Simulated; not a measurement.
# Sc5Pd4Si6, PBEsol: a self-consistent calculation at fixed positions

Program: an electronic-structure code (development build), plane waves with its own PAW datasets. The cell is strained, with displaced atoms. It was generated, and needn't be a real material.

## Input

Lengths are in Å, energies in eV and positions fractional. Keys for the starting density, mixing and convergence are left out.

```yaml
crystal:
  lattice:
    - [-1.943216, 5.092803, 6.527571]
    - [3.930767, 0.030264, -0.008358]
    - [2.015208, 4.943624, -6.398572]
  atoms:
    - { symbol: Sc, position: [0.003208, 0.998785, 0.999292] }
    - { symbol: Sc, position: [0.274293, 0.274569, 0.72456] }
    - { symbol: Sc, position: [0.729036, 0.727426, 0.270998] }
    - { symbol: Sc, position: [0.6682, 0.495279, 0.668507] }
    - { symbol: Sc, position: [0.334526, 0.506875, 0.322623] }
    - { symbol: Pd, position: [0.435603, 0.172005, 0.098233] }
    - { symbol: Pd, position: [0.90205, 0.177803, 0.56042] }
    - { symbol: Pd, position: [0.566244, 0.839072, 0.89894] }
    - { symbol: Pd, position: [0.096298, 0.832675, 0.433784] }
    - { symbol: Si, position: [0.728283, 0.353239, 0.029565] }
    - { symbol: Si, position: [0.974564, 0.355216, 0.271587] }
    - { symbol: Si, position: [0.264608, 0.642112, 0.970992] }
    - { symbol: Si, position: [0.021182, 0.657176, 0.726003] }
    - { symbol: Si, position: [0.408487, 0.911738, 0.58747] }
    - { symbol: Si, position: [0.587406, 0.100546, 0.411274] }
kpoints:
  mp_grid: { grid: [3, 5, 3], shift: [0.0, 0.0, 0.5] }
magnetization:
  spin_polarized: false
scf:
  occupations: { method: fermi_dirac }
  lower_state_search: "off"
hamiltonian:
  pseudopotentials: { kind: paw }
  xc: pbesol
basis:
  ecutwfc: 420
```

## Result

- Free energy: -41927.1059 eV per cell, -2795.1404 eV per atom (its zero depends on the PAW datasets)
- Energy extrapolated to zero smearing: -41927.0214 eV per cell
- Valence electrons: 151
- k-points at the start of the run: 23
- Spin: not polarised

Electrons near each atom are the smooth valence density's integral over a sphere (radii in Å: Sc 1.40, Pd 1.40, Si 1.40). The spheres may overlap, only waves up to 11 Å⁻¹ are summed, and the values aren't ionic charges.

| Atom | Electrons |
|---|---|
| Sc 1 | 9.39 |
| Sc 2 | 9.68 |
| Sc 3 | 9.70 |
| Sc 4 | 9.57 |
| Sc 5 | 9.58 |
| Pd 6 | 17.48 |
| Pd 7 | 17.50 |
| Pd 8 | 17.47 |
| Pd 9 | 17.49 |
| Si 10 | 3.55 |
| Si 11 | 3.59 |
| Si 12 | 3.53 |
| Si 13 | 3.56 |
| Si 14 | 3.70 |
| Si 15 | 3.70 |

Long-wave Fourier components of the smooth valence density, as its integral over the cell times exp(-iG·r), in electrons:

| h k l | d, Å | Re | Im |
|---|---|---|---|
| 1 0 0 | 8.028 | -5.95 | 0.23 |
| 0 0 1 | 7.822 | -6.05 | -0.62 |
| 1 0 -1 | 6.457 | -24.5 | -0.04 |
| 1 0 1 | 5.016 | -37.2 | -0.95 |
| 2 0 0 | 4.014 | 15.2 | -0.02 |
| 2 0 -1 | 3.995 | 5.89 | -0.49 |
| 1 0 -2 | 3.918 | 9.73 | -0.29 |
| 0 0 2 | 3.911 | 13.8 | -0.03 |
| 1 -1 -1 | 3.765 | 16.0 | 0.82 |
| 0 1 0 | 3.755 | 15.1 | -0.78 |
| 0 1 1 | 3.678 | 15.8 | 0.65 |
| 1 -1 0 | 3.641 | 14.3 | -0.82 |
| 2 0 1 | 3.259 | 21.1 | -0.81 |
| 2 0 -2 | 3.229 | 2.73 | -1.42 |

This state isn't known to be the ground state.
